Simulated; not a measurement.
# Cl12Ir3Hg, a composed functional: a self-consistent calculation at fixed positions

Program: an electronic-structure code (development build), plane waves with its own PAW datasets. The cell is a crystal's, with a point defect. It was generated, and needn't be a real material.

## Input

Lengths are in Å, energies in eV and positions fractional. Keys for the starting density, mixing and convergence are left out.

```yaml
crystal:
  lattice:
    - [-3.477239, 4.958671, 0.055454]
    - [3.338803, 0.019614, 10.56455]
    - [3.454497, 4.942559, -0.029379]
  atoms:
    - { symbol: Cl, position: [0.275188, 0.074305, 0.455041] }
    - { symbol: Cl, position: [0.796737, 0.071113, 0.954781] }
    - { symbol: Cl, position: [0.989956, 0.435668, 0.799472] }
    - { symbol: Cl, position: [0.476304, 0.427424, 0.246573] }
    - { symbol: Cl, position: [0.730406, 0.920128, 0.542133] }
    - { symbol: Cl, position: [0.221808, 0.90792, 0.035853] }
    - { symbol: Cl, position: [0.035123, 0.577505, 0.200183] }
    - { symbol: Cl, position: [0.560477, 0.57179, 0.752034] }
    - { symbol: Ir, position: [0.051557, 0.074582, 0.219964] }
    - { symbol: Ir, position: [0.214181, 0.414429, 0.030961] }
    - { symbol: Hg, position: [0.947143, 0.91151, 0.792893] }
    - { symbol: Ir, position: [0.810568, 0.579437, 0.944033] }
    - { symbol: Cl, position: [0.331877, 0.249555, 0.897939] }
    - { symbol: Cl, position: [0.920384, 0.253963, 0.339273] }
    - { symbol: Cl, position: [0.650855, 0.740611, 0.096777] }
    - { symbol: Cl, position: [0.084762, 0.755889, 0.653509] }
kpoints:
  mp_grid: { grid: [3, 2, 4], shift: [0.5, 0.5, 0.5] }
magnetization:
  spin_polarized: false
scf:
  occupations: { method: fermi_dirac, width: 0.076 }
  lower_state_search: "off"
hamiltonian:
  pseudopotentials: { kind: paw }
  xc: { exchange: { b88: 0.11, rpw86: 0.89 }, correlation: lyp }
basis:
  ecutwfc: 420
```

## Result

- Free energy: -63001.1200 eV per cell, -3937.5700 eV per atom (its zero depends on the PAW datasets)
- Energy extrapolated to zero smearing: -63001.0514 eV per cell
- Valence electrons: 155
- k-points at the start of the run: 12
- Spin: not polarised

Electrons near each atom are the smooth valence density's integral over a sphere (radii in Å: Cl 1.28, Ir 1.40, Hg 1.40). The spheres may overlap, only waves up to 11 Å⁻¹ are summed, and the values aren't ionic charges.

| Atom | Electrons |
|---|---|
| Cl 1 | 6.32 |
| Cl 2 | 6.25 |
| Cl 3 | 6.47 |
| Cl 4 | 6.30 |
| Cl 5 | 6.33 |
| Cl 6 | 6.20 |
| Cl 7 | 6.26 |
| Cl 8 | 6.42 |
| Ir 9 | 15.86 |
| Ir 10 | 16.17 |
| Hg 11 | 19.07 |
| Ir 12 | 16.31 |
| Cl 13 | 6.35 |
| Cl 14 | 6.30 |
| Cl 15 | 6.36 |
| Cl 16 | 6.43 |

Long-wave Fourier components of the smooth valence density, as its integral over the cell times exp(-iG·r), in electrons:

| h k l | d, Å | Re | Im |
|---|---|---|---|
| 0 1 0 | 10.604 | 1.75 | 3.71 |
| 1 0 0 | 5.527 | 42.9 | 0.15 |
| 0 0 1 | 5.497 | 40.9 | 4.74 |
| 1 -1 0 | 5.464 | 41.5 | -2.83 |
| 0 1 1 | 5.451 | -42.6 | 1.11 |
| 0 2 0 | 5.302 | 33.4 | 4.78 |
| 1 0 1 | 4.950 | -4.98 | 3.23 |
| 1 1 1 | 4.495 | -32.4 | 0.28 |
| 1 1 0 | 4.483 | -3.03 | 3.31 |
| 1 -1 1 | 4.477 | 25.4 | 3.23 |
| 0 1 -1 | 4.458 | 0.73 | 0.65 |
| 0 2 1 | 4.385 | -3.02 | 3.69 |
| 1 -2 0 | 4.384 | 0.42 | -0.15 |
| 1 2 1 | 3.628 | -2.36 | 3.35 |

This state isn't known to be the ground state.
